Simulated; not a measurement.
# Cs2Ni2Cl6, PBE: a self-consistent calculation at fixed positions

Program: an electronic-structure code (development build), plane waves with its own PAW datasets. The cell matches entry 2007344 of the Crystallography Open Database, at 1.044 times its volume per atom.

## Input

Lengths are in Å, energies in eV and positions fractional. Keys for the starting density, mixing and convergence are left out.

```yaml
crystal:
  lattice:
    - [7.275723, 0.0, 0.0]
    - [-3.637861, 6.300963, 0.0]
    - [0.0, 0.0, 6.030804]
  atoms:
    - { symbol: Cs, position: [0.3333, 0.6667, 0.75] }
    - { symbol: Cs, position: [0.6666, 0.3333, 0.25] }
    - { symbol: Ni, position: [0.0, 0.0, 0.0] }
    - { symbol: Ni, position: [0.0, 0.0, 0.5] }
    - { symbol: Cl, position: [0.15346, 0.30692, 0.25] }
    - { symbol: Cl, position: [0.84654, 0.15346, 0.75] }
    - { symbol: Cl, position: [0.69308, 0.84654, 0.25] }
    - { symbol: Cl, position: [0.84654, 0.69308, 0.75] }
    - { symbol: Cl, position: [0.15346, 0.84654, 0.25] }
    - { symbol: Cl, position: [0.30692, 0.15346, 0.75] }
kpoints:
  mp_grid: { grid: [3, 3, 3], shift: [0.0, 0.0, 0.5] }
magnetization:
  spin_polarized: false
scf:
  occupations: { method: fermi_dirac }
  lower_state_search: "off"
hamiltonian:
  pseudopotentials: { kind: paw }
  xc: pbe
basis:
  ecutwfc: 420
```

## Result

- Free energy: -29508.9278 eV per cell, -2950.8928 eV per atom (its zero depends on the PAW datasets)
- Energy extrapolated to zero smearing: -29508.7086 eV per cell
- Valence electrons: 96
- k-points at the start of the run: 8
- Spin: not polarised

Electrons near each atom are the smooth valence density's integral over a sphere (radii in Å: Cs 1.40, Ni 1.38, Cl 1.28). The spheres may overlap, only waves up to 11 Å⁻¹ are summed, and the values aren't ionic charges.

| Atom | Electrons |
|---|---|
| Cs 1 | 6.66 |
| Cs 2 | 6.66 |
| Ni 3 | 17.29 |
| Ni 4 | 17.29 |
| Cl 5 | 6.20 |
| Cl 6 | 6.20 |
| Cl 7 | 6.20 |
| Cl 8 | 6.20 |
| Cl 9 | 6.20 |
| Cl 10 | 6.20 |

Long-wave Fourier components of the smooth valence density, as its integral over the cell times exp(-iG·r), in electrons:

| h k l | d, Å | Re | Im |
|---|---|---|---|
| 0 1 0 | 6.301 | 36.1 | 0.00 |
| 1 0 0 | 6.301 | 36.1 | 0.00 |
| 1 -1 0 | 6.301 | 36.1 | 0.00 |
| 0 1 1 | 4.357 | -1.69 | 0.00 |
| 0 1 -1 | 4.357 | 1.69 | 0.00 |
| 1 0 1 | 4.357 | 1.69 | 0.00 |
| 1 0 -1 | 4.357 | -1.69 | 0.00 |
| 1 -1 1 | 4.357 | -1.69 | 0.00 |
| 1 -1 -1 | 4.357 | 1.69 | 0.00 |
| 1 1 0 | 3.638 | 29.0 | 0.00 |
| 1 -2 0 | 3.638 | 29.0 | 0.00 |
| 2 -1 0 | 3.638 | 29.0 | 0.01 |
| 0 2 0 | 3.151 | 13.4 | 0.00 |
| 2 0 0 | 3.151 | 13.4 | 0.00 |

This state isn't known to be the ground state.
